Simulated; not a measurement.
# Pr2Te8Eu2, PBE: a self-consistent calculation at fixed positions

Program: an electronic-structure code (development build), plane waves with its own PAW datasets. The cell is a known structure type with other elements put in, then strained and with its atoms displaced. It was generated, and needn't be a real material.

## Input

Lengths are in Å, energies in eV and positions fractional. Keys for the starting density, mixing and convergence are left out.

```yaml
crystal:
  lattice:
    - [6.396545, 0.08787, 0.029721]
    - [0.08787, 6.829869, -0.204472]
    - [0.037566, -0.258447, 8.557623]
  atoms:
    - { symbol: Pr, position: [0.206777, 0.256047, 0.489748] }
    - { symbol: Pr, position: [0.740891, 0.781815, 0.484011] }
    - { symbol: Te, position: [0.630535, 0.122651, 0.301591] }
    - { symbol: Te, position: [0.386166, 0.573013, 0.297572] }
    - { symbol: Te, position: [0.851047, 0.373794, 0.268297] }
    - { symbol: Te, position: [0.082091, 0.840762, 0.30066] }
    - { symbol: Te, position: [0.6067, 0.407194, 0.768436] }
    - { symbol: Te, position: [0.413514, 0.914802, 0.71447] }
    - { symbol: Te, position: [0.880313, 0.118722, 0.71437] }
    - { symbol: Te, position: [0.133317, 0.59691, 0.718469] }
    - { symbol: Eu, position: [0.263137, 0.218072, 0.944706] }
    - { symbol: Eu, position: [0.786255, 0.785877, 0.009106] }
kpoints:
  mp_grid: { grid: [3, 3, 2], shift: [0.5, 0.5, 0.0] }
magnetization:
  spin_polarized: false
scf:
  occupations: { method: fermi_dirac }
  lower_state_search: "off"
hamiltonian:
  pseudopotentials: { kind: paw }
  xc: pbe
basis:
  ecutwfc: 420
```

## Result

- Free energy: -87234.0114 eV per cell, -7269.5010 eV per atom (its zero depends on the PAW datasets)
- Energy extrapolated to zero smearing: -87232.6389 eV per cell
- Valence electrons: 188
- k-points at the start of the run: 10
- Spin: not polarised

Electrons near each atom are the smooth valence density's integral over a sphere (radii in Å: Pr 1.40, Te 1.40, Eu 1.40). The spheres may overlap, only waves up to 11 Å⁻¹ are summed, and the values aren't ionic charges.

| Atom | Electrons |
|---|---|
| Pr 1 | 10.51 |
| Pr 2 | 10.62 |
| Te 3 | 14.51 |
| Te 4 | 14.25 |
| Te 5 | 14.48 |
| Te 6 | 14.33 |
| Te 7 | 14.20 |
| Te 8 | 14.25 |
| Te 9 | 14.27 |
| Te 10 | 14.18 |
| Eu 11 | 14.78 |
| Eu 12 | 14.70 |

Long-wave Fourier components of the smooth valence density, as its integral over the cell times exp(-iG·r), in electrons:

| h k l | d, Å | Re | Im |
|---|---|---|---|
| 0 0 1 | 8.546 | -16.1 | 3.75 |
| 0 1 0 | 6.819 | 2.26 | -4.10 |
| 1 0 0 | 6.395 | 1.32 | 6.00 |
| 0 1 -1 | 5.494 | -6.37 | -6.54 |
| 0 1 1 | 5.180 | 5.27 | 2.13 |
| 1 0 1 | 5.145 | 9.00 | -1.67 |
| 1 0 -1 | 5.095 | -11.5 | 7.29 |
| 1 1 0 | 4.729 | 1.03 | 13.0 |
| 1 -1 0 | 4.603 | 2.99 | 2.49 |
| 0 0 2 | 4.273 | -47.4 | 20.9 |
| 1 1 -1 | 4.199 | -21.3 | 8.38 |
| 1 -1 1 | 4.136 | 13.0 | -10.3 |
| 1 1 1 | 4.079 | -4.94 | -9.31 |
| 1 -1 -1 | 3.973 | 19.2 | -12.9 |

This state isn't known to be the ground state.
